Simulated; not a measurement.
# HfF6Rb2Br, a composed functional: a self-consistent calculation at fixed positions

Program: an electronic-structure code (development build), plane waves with its own PAW datasets. The cell is a crystal's, with a point defect. It was generated, and needn't be a real material.

## Input

Lengths are in Å, energies in eV and positions fractional. Keys for the starting density, mixing and convergence are left out.

```yaml
crystal:
  lattice:
    - [6.667392, 0.009316, -0.013027]
    - [-3.325628, 5.775556, 0.013782]
    - [-0.010226, 0.006588, 5.241873]
  atoms:
    - { symbol: Hf, position: [0.996728, 0.993589, 0.995997] }
    - { symbol: F, position: [0.166036, 0.831237, 0.198033] }
    - { symbol: F, position: [0.167365, 0.339792, 0.199604] }
    - { symbol: F, position: [0.665255, 0.830759, 0.198803] }
    - { symbol: F, position: [0.8334, 0.167811, 0.792331] }
    - { symbol: F, position: [0.334592, 0.167007, 0.796996] }
    - { symbol: F, position: [0.83586, 0.673171, 0.786958] }
    - { symbol: Rb, position: [0.322682, 0.670529, 0.69002] }
    - { symbol: Rb, position: [0.673855, 0.343012, 0.310776] }
    - { symbol: Br, position: [0.891311, 0.933933, 0.510764] }
kpoints:
  mp_grid: { grid: [3, 3, 4], shift: [0.0, 0.0, 0.0] }
magnetization:
  spin_polarized: false
scf:
  occupations: { method: gaussian, width: 0.2957 }
  lower_state_search: "off"
hamiltonian:
  pseudopotentials: { kind: paw }
  xc: { exchange: { b88: 0.22, pbe: 0.78 }, correlation: vwn5 }
basis:
  ecutwfc: 420
```

## Result

- Free energy: -30182.4388 eV per cell, -3018.2439 eV per atom (its zero depends on the PAW datasets)
- Energy extrapolated to zero smearing: -30182.3324 eV per cell
- Valence electrons: 93
- k-points at the start of the run: 19
- Spin: not polarised

Electrons near each atom are the smooth valence density's integral over a sphere (radii in Å: Hf 1.40, F 0.96, Rb 1.40, Br 1.40). The spheres may overlap, only waves up to 11 Å⁻¹ are summed, and the values aren't ionic charges.

| Atom | Electrons |
|---|---|
| Hf 1 | 23.77 |
| F 2 | 6.69 |
| F 3 | 6.67 |
| F 4 | 6.73 |
| F 5 | 6.70 |
| F 6 | 6.68 |
| F 7 | 6.72 |
| Rb 8 | 7.43 |
| Rb 9 | 7.43 |
| Br 10 | 6.31 |

Long-wave Fourier components of the smooth valence density, as its integral over the cell times exp(-iG·r), in electrons:

| h k l | d, Å | Re | Im |
|---|---|---|---|
| 1 0 0 | 5.783 | 27.1 | 3.60 |
| 0 1 0 | 5.780 | 26.8 | 3.63 |
| 1 -1 0 | 5.769 | 26.8 | 0.77 |
| 0 0 1 | 5.242 | 23.3 | 1.23 |
| 1 -1 -1 | 3.888 | 17.9 | -1.63 |
| 0 1 1 | 3.888 | 21.4 | 0.89 |
| 1 0 -1 | 3.888 | 21.4 | -3.70 |
| 1 0 1 | 3.880 | 18.4 | -1.88 |
| 0 1 -1 | 3.878 | 18.4 | -2.57 |
| 1 -1 1 | 3.870 | 21.1 | -0.40 |
| 1 1 0 | 3.340 | 17.8 | 4.35 |
| 2 -1 0 | 3.334 | 18.1 | 3.63 |
| 1 -2 0 | 3.332 | 19.6 | -1.65 |
| 2 0 0 | 2.891 | -3.18 | 3.21 |

This state isn't known to be the ground state.
